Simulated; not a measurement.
# O3BaTi, revPBE: a self-consistent calculation at fixed positions

Program: an electronic-structure code (development build), plane waves with its own PAW datasets. The cell is a known structure type with other elements put in, at an estimated volume. It was generated, and needn't be a real material.

## Input

Lengths are in Å, energies in eV and positions fractional. Keys for the starting density, mixing and convergence are left out.

```yaml
crystal:
  lattice:
    - [4.049645, 0.0, 0.0]
    - [0.0, 4.049645, 0.0]
    - [0.0, 0.0, 4.049645]
  atoms:
    - { symbol: O, position: [0.5, 0.5, 0.0] }
    - { symbol: O, position: [0.0, 0.5, 0.5] }
    - { symbol: O, position: [0.5, 0.0, 0.5] }
    - { symbol: Ba, position: [0.0, 0.0, 0.0] }
    - { symbol: Ti, position: [0.5, 0.5, 0.5] }
kpoints:
  mp_grid: { grid: [5, 5, 5], shift: [0.5, 0.5, 0.5] }
magnetization:
  spin_polarized: false
scf:
  occupations: { method: fermi_dirac, width: 0.0894 }
  lower_state_search: "off"
hamiltonian:
  pseudopotentials: { kind: paw }
  xc: revpbe
basis:
  ecutwfc: 420
```

## Result

- Free energy: -10173.1015 eV per cell, -2034.6203 eV per atom (its zero depends on the PAW datasets)
- Energy extrapolated to zero smearing: -10173.1015 eV per cell
- Valence electrons: 40
- k-points at the start of the run: 10
- Spin: not polarised

Electrons near each atom are the smooth valence density's integral over a sphere (radii in Å: O 0.95, Ba 1.40, Ti 1.40). The spheres may overlap, only waves up to 11 Å⁻¹ are summed, and the values aren't ionic charges.

| Atom | Electrons |
|---|---|
| O 1 | 5.69 |
| O 2 | 5.69 |
| O 3 | 5.69 |
| Ba 4 | 7.43 |
| Ti 5 | 11.49 |

Long-wave Fourier components of the smooth valence density, as its integral over the cell times exp(-iG·r), in electrons:

| h k l | d, Å | Re | Im |
|---|---|---|---|
| 0 0 1 | 4.050 | -8.53 | 0.00 |
| 0 1 0 | 4.050 | -8.53 | 0.00 |
| 1 0 0 | 4.050 | -8.53 | 0.00 |
| 0 1 1 | 2.864 | 5.63 | 0.00 |
| 0 1 -1 | 2.864 | 5.63 | 0.00 |
| 1 0 1 | 2.864 | 5.63 | 0.00 |
| 1 0 -1 | 2.864 | 5.63 | 0.00 |
| 1 1 0 | 2.864 | 5.63 | 0.00 |
| 1 -1 0 | 2.864 | 5.63 | 0.00 |
| 1 1 1 | 2.338 | 7.19 | 0.00 |
| 1 1 -1 | 2.338 | 7.19 | 0.00 |
| 1 -1 1 | 2.338 | 7.19 | 0.00 |
| 1 -1 -1 | 2.338 | 7.19 | 0.00 |
| 0 0 2 | 2.025 | 15.1 | 0.00 |

This state isn't known to be the ground state.
